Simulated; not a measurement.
# F8Sc2Li2, a composed functional: a self-consistent calculation at fixed positions

Program: an electronic-structure code (development build), plane waves with its own PAW datasets. The cell is strained, with displaced atoms. It was generated, and needn't be a real material.

## Input

Lengths are in Å, energies in eV and positions fractional. Keys for the starting density, mixing and convergence are left out.

```yaml
crystal:
  lattice:
    - [0.034178, 5.14192, -0.013207]
    - [5.107634, 0.034178, -0.012816]
    - [2.583869, 2.601407, -5.187515]
  atoms:
    - { symbol: F, position: [0.156118, 0.360178, 0.898404] }
    - { symbol: F, position: [0.7965, 0.960319, 0.466395] }
    - { symbol: F, position: [0.471593, 0.709213, 0.910691] }
    - { symbol: F, position: [0.252347, 0.62588, 0.413791] }
    - { symbol: F, position: [0.862037, 0.706871, 0.082002] }
    - { symbol: F, position: [0.128195, 0.039882, 0.584103] }
    - { symbol: F, position: [0.494821, 0.215445, 0.156436] }
    - { symbol: F, position: [0.689833, 0.373497, 0.55348] }
    - { symbol: Sc, position: [0.877072, 0.604151, 0.729739] }
    - { symbol: Sc, position: [0.148006, 0.373932, 0.237924] }
    - { symbol: Li, position: [0.400003, 0.090238, 0.789249] }
    - { symbol: Li, position: [0.624677, 0.850955, 0.240552] }
kpoints:
  mp_grid: { grid: [4, 4, 4], shift: [0.5, 0.5, 0.5] }
magnetization:
  spin_polarized: false
scf:
  occupations: { method: fermi_dirac }
  lower_state_search: "off"
hamiltonian:
  pseudopotentials: { kind: paw }
  xc: { exchange: pbe, correlation: none }
basis:
  ecutwfc: 420
```

## Result

- Free energy: -11046.8521 eV per cell, -920.5710 eV per atom (its zero depends on the PAW datasets)
- Energy extrapolated to zero smearing: -11046.8521 eV per cell
- Valence electrons: 84
- k-points at the start of the run: 32
- Spin: not polarised

Electrons near each atom are the smooth valence density's integral over a sphere (radii in Å: F 0.96, Sc 1.40, Li 1.40). The spheres may overlap, only waves up to 11 Å⁻¹ are summed, and the values aren't ionic charges.

| Atom | Electrons |
|---|---|
| F 1 | 6.72 |
| F 2 | 6.73 |
| F 3 | 6.77 |
| F 4 | 6.74 |
| F 5 | 6.73 |
| F 6 | 6.72 |
| F 7 | 6.75 |
| F 8 | 6.72 |
| Sc 9 | 9.50 |
| Sc 10 | 9.79 |
| Li 11 | 3.82 |
| Li 12 | 4.54 |

Long-wave Fourier components of the smooth valence density, as its integral over the cell times exp(-iG·r), in electrons:

| h k l | d, Å | Re | Im |
|---|---|---|---|
| 0 0 1 | 5.174 | -3.53 | -0.72 |
| 1 0 1 | 4.614 | -11.3 | -0.78 |
| 1 0 0 | 4.595 | 6.02 | -1.25 |
| 0 1 1 | 4.589 | -12.9 | 1.17 |
| 0 1 0 | 4.571 | -11.4 | 0.97 |
| 1 1 1 | 3.648 | -3.23 | 1.61 |
| 1 -1 0 | 3.599 | 5.73 | 1.74 |
| 1 1 2 | 2.991 | 19.9 | 2.44 |
| 1 1 0 | 2.971 | -13.4 | 5.36 |
| 1 -1 1 | 2.955 | 11.3 | 2.89 |
| 1 -1 -1 | 2.955 | -6.45 | 1.41 |
| 1 0 2 | 2.871 | 11.0 | 1.52 |
| 0 1 2 | 2.865 | -1.61 | -0.09 |
| 1 0 -1 | 2.858 | -2.61 | -6.99 |

This state isn't known to be the ground state.
